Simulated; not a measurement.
# O5Li5Bi, PBE with spin-orbit coupling: a self-consistent calculation at fixed positions

Program: an electronic-structure code (development build), plane waves with its own PAW datasets. The cell matches entry 1530020 of the Crystallography Open Database, at 0.981 times its volume per atom.

## Input

Lengths are in Å, energies in eV and positions fractional. Keys for the starting density, mixing and convergence are left out.

```yaml
crystal:
  lattice:
    - [0.0, 4.121821, 0.0]
    - [4.950557, -2.06091, 0.0]
    - [1.96963, 0.0, -5.565134]
  atoms:
    - { symbol: O, position: [0.501, 0.002, 0.929] }
    - { symbol: O, position: [0.833, 0.666, 0.307] }
    - { symbol: Li, position: [0.287, 0.574, 0.337] }
    - { symbol: Bi, position: [0.0, 0.0, 0.0] }
    - { symbol: Li, position: [0.717, 0.434, 0.655] }
    - { symbol: O, position: [0.154, 0.308, 0.664] }
    - { symbol: Li, position: [0.989, 0.978, 0.457] }
    - { symbol: Li, position: [0.67, 0.34, 0.148] }
    - { symbol: O, position: [0.849, 0.698, 0.809] }
    - { symbol: O, position: [0.139, 0.278, 0.162] }
    - { symbol: Li, position: [0.293, 0.586, 0.862] }
kpoints:
  mp_grid: { grid: [5, 4, 3], shift: [0.5, 0.0, 0.5] }
magnetization:
  noncollinear: true
  spin_orbit: true
scf:
  occupations: { method: fermi_dirac }
hamiltonian:
  pseudopotentials: { kind: paw_fr }
  xc: pbe
basis:
  ecutwfc: 420
```

## Result

- Free energy: -16303.0137 eV per cell, -1482.0922 eV per atom (its zero depends on the PAW datasets)
- Energy extrapolated to zero smearing: -16303.0137 eV per cell
- Valence electrons: 60
- k-points at the start of the run: 31
- Spin: spinor wavefunctions, with every site's spin moment under 0.01 μB

Electrons near each atom are the smooth valence density's integral over a sphere (radii in Å: O 0.95, Li 1.40, Bi 1.40). The spheres may overlap, only waves up to 11 Å⁻¹ are summed, and the values aren't ionic charges.

| Atom | Electrons |
|---|---|
| O 1 | 5.71 |
| O 2 | 5.73 |
| Li 3 | 3.31 |
| Bi 4 | 13.55 |
| Li 5 | 3.69 |
| O 6 | 5.69 |
| Li 7 | 3.46 |
| Li 8 | 3.16 |
| O 9 | 5.68 |
| O 10 | 5.81 |
| Li 11 | 3.52 |

Long-wave Fourier components of the smooth valence density, as the integral over the cell of the density times exp(-iG·r), in electrons:

| h k l | d, Å | Re | Im |
|---|---|---|---|
| 0 0 1 | 5.565 | 15.2 | 1.85 |
| 0 1 0 | 4.667 | 3.67 | -0.97 |
| 0 1 1 | 4.364 | 13.0 | 0.63 |
| 1 0 0 | 3.771 | 15.9 | 0.49 |
| 1 -1 0 | 3.771 | 15.9 | -0.49 |
| 1 0 1 | 3.337 | 2.34 | -2.50 |
| 1 -1 -1 | 3.337 | 2.34 | 2.50 |
| 0 1 -1 | 3.102 | 12.4 | -1.71 |
| 1 0 -1 | 2.943 | 1.53 | 1.74 |
| 1 -1 1 | 2.943 | 1.53 | -1.74 |
| 0 1 2 | 2.843 | 0.58 | 1.68 |
| 0 0 2 | 2.783 | -1.37 | 2.19 |
| 1 1 1 | 2.533 | 1.39 | -2.54 |
| 1 -2 -1 | 2.533 | 1.39 | 2.54 |

This state isn't known to be the ground state.
